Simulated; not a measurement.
# C, PBE: a self-consistent calculation at fixed positions

Program: an electronic-structure code (development build), plane waves with its own PAW datasets. The system is an isolated atom, molecule or cluster in a periodic box.

## Input

Lengths are in Å, energies in eV and positions fractional. Keys for the starting density, mixing and convergence are left out.

```yaml
crystal:
  lattice:
    - [8.166663, 0.0, 0.0]
    - [0.0, 7.698669, 0.0]
    - [0.0, 0.0, 7.449692]
  atoms:
    - { symbol: C, position: [0.5, 0.5, 0.5], spin: 2.0 }
kpoints:
  mp_grid: { grid: [1, 1, 1], shift: [0.0, 0.0, 0.0] }
magnetization:
  spin_polarized: true
scf:
  occupations: { method: fermi_dirac }
hamiltonian:
  pseudopotentials: { kind: paw }
  xc: pbe
basis:
  ecutwfc: 420
```

## Result

- Free energy: -243.1323 eV per cell, -243.1323 eV per atom (its zero depends on the PAW datasets)
- Energy extrapolated to zero smearing: -243.0368 eV per cell
- Valence electrons: 4
- k-points at the start of the run: 1
- Spin: collinear
- Total spin moment of the cell: about 2.0 μB

Electrons near each atom are the smooth valence density's integral over a sphere (radii in Å: C 1.06). The spheres may overlap, only waves up to 11 Å⁻¹ are summed, and the values aren't ionic charges. The spin moments are the program's own, from other spheres that don't overlap.

| Atom | Electrons | Spin moment, μB |
|---|---|---|
| C 1 | 2.89 | 2.00 |

Long-wave Fourier components of the smooth valence density, as its integral over the cell times exp(-iG·r), in electrons:

| h k l | d, Å | Re | Im |
|---|---|---|---|
| 1 0 0 | 8.167 | -3.64 | 0.00 |
| 0 1 0 | 7.699 | -3.60 | 0.00 |
| 0 0 1 | 7.450 | -3.57 | 0.00 |
| 1 1 0 | 5.602 | 3.28 | 0.00 |
| 1 -1 0 | 5.602 | 3.28 | 0.00 |
| 1 0 1 | 5.504 | 3.26 | 0.00 |
| 1 0 -1 | 5.504 | 3.26 | 0.00 |
| 0 1 1 | 5.354 | 3.23 | 0.00 |
| 0 1 -1 | 5.354 | 3.23 | 0.00 |
| 1 1 1 | 4.477 | -2.96 | 0.00 |
| 1 1 -1 | 4.477 | -2.96 | 0.00 |
| 1 -1 1 | 4.477 | -2.96 | 0.00 |
| 1 -1 -1 | 4.477 | -2.96 | 0.00 |
| 2 0 0 | 4.083 | 2.79 | 0.00 |

This state isn't known to be the ground state.
